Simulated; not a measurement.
# Zr2Au6, PBE with spin-orbit coupling: a self-consistent calculation at fixed positions

Program: an electronic-structure code (development build), plane waves with its own PAW datasets. The cell is a known structure type with other elements put in, then strained and with its atoms displaced. It was generated, and needn't be a real material.

## Input

Lengths are in Å, energies in eV and positions fractional. Keys for the starting density, mixing and convergence are left out.

```yaml
crystal:
  lattice:
    - [3.928292, 0.061579, 0.036553]
    - [1.806314, -10.334427, -0.016389]
    - [-0.035441, -0.013113, -3.87308]
  atoms:
    - { symbol: Zr, position: [0.420549, 0.166986, 0.762569] }
    - { symbol: Zr, position: [0.587734, 0.824797, 0.251779] }
    - { symbol: Au, position: [0.029886, 0.923583, 0.747128] }
    - { symbol: Au, position: [0.965469, 0.072941, 0.250189] }
    - { symbol: Au, position: [0.806999, 0.399268, 0.738313] }
    - { symbol: Au, position: [0.194213, 0.604387, 0.261993] }
    - { symbol: Au, position: [0.695345, 0.602364, 0.751254] }
    - { symbol: Au, position: [0.29817, 0.391851, 0.237564] }
kpoints:
  mp_grid: { grid: [5, 2, 5], shift: [0.0, 0.5, 0.0] }
magnetization:
  noncollinear: true
  spin_orbit: true
scf:
  occupations: { method: fermi_dirac }
hamiltonian:
  pseudopotentials: { kind: paw_fr }
  xc: pbe
basis:
  ecutwfc: 420
```

## Result

- Free energy: -87486.1277 eV per cell, -10935.7660 eV per atom (its zero depends on the PAW datasets)
- Energy extrapolated to zero smearing: -87486.0376 eV per cell
- Valence electrons: 138
- k-points at the start of the run: 25
- Spin: spinor wavefunctions, with every site's spin moment under 0.01 μB

Electrons near each atom are the smooth valence density's integral over a sphere (radii in Å: Zr 1.40, Au 1.40). The spheres may overlap, only waves up to 11 Å⁻¹ are summed, and the values aren't ionic charges.

| Atom | Electrons |
|---|---|
| Zr 1 | 9.82 |
| Zr 2 | 9.82 |
| Au 3 | 18.13 |
| Au 4 | 18.14 |
| Au 5 | 18.44 |
| Au 6 | 18.27 |
| Au 7 | 18.47 |
| Au 8 | 18.26 |

Long-wave Fourier components of the smooth valence density, as its integral over the cell times exp(-iG·r), in electrons:

| h k l | d, Å | Re | Im |
|---|---|---|---|
| 0 1 0 | 10.361 | -14.7 | 0.44 |
| 0 2 0 | 5.181 | 25.5 | -0.02 |
| 1 0 0 | 3.880 | 15.4 | 0.52 |
| 0 0 1 | 3.873 | -0.63 | 0.01 |
| 1 1 0 | 3.836 | 13.0 | 0.22 |
| 0 1 1 | 3.635 | 0.46 | -1.65 |
| 0 1 -1 | 3.620 | 0.97 | -0.96 |
| 1 -1 0 | 3.460 | 20.6 | -0.06 |
| 0 3 0 | 3.454 | 10.6 | -0.67 |
| 1 2 0 | 3.369 | 20.5 | 2.48 |
| 0 2 1 | 3.111 | -9.70 | 1.73 |
| 0 2 -1 | 3.092 | 8.46 | -1.28 |
| 1 -2 0 | 2.895 | 19.3 | -0.05 |
| 1 3 0 | 2.808 | 17.6 | -1.61 |

This state isn't known to be the ground state.
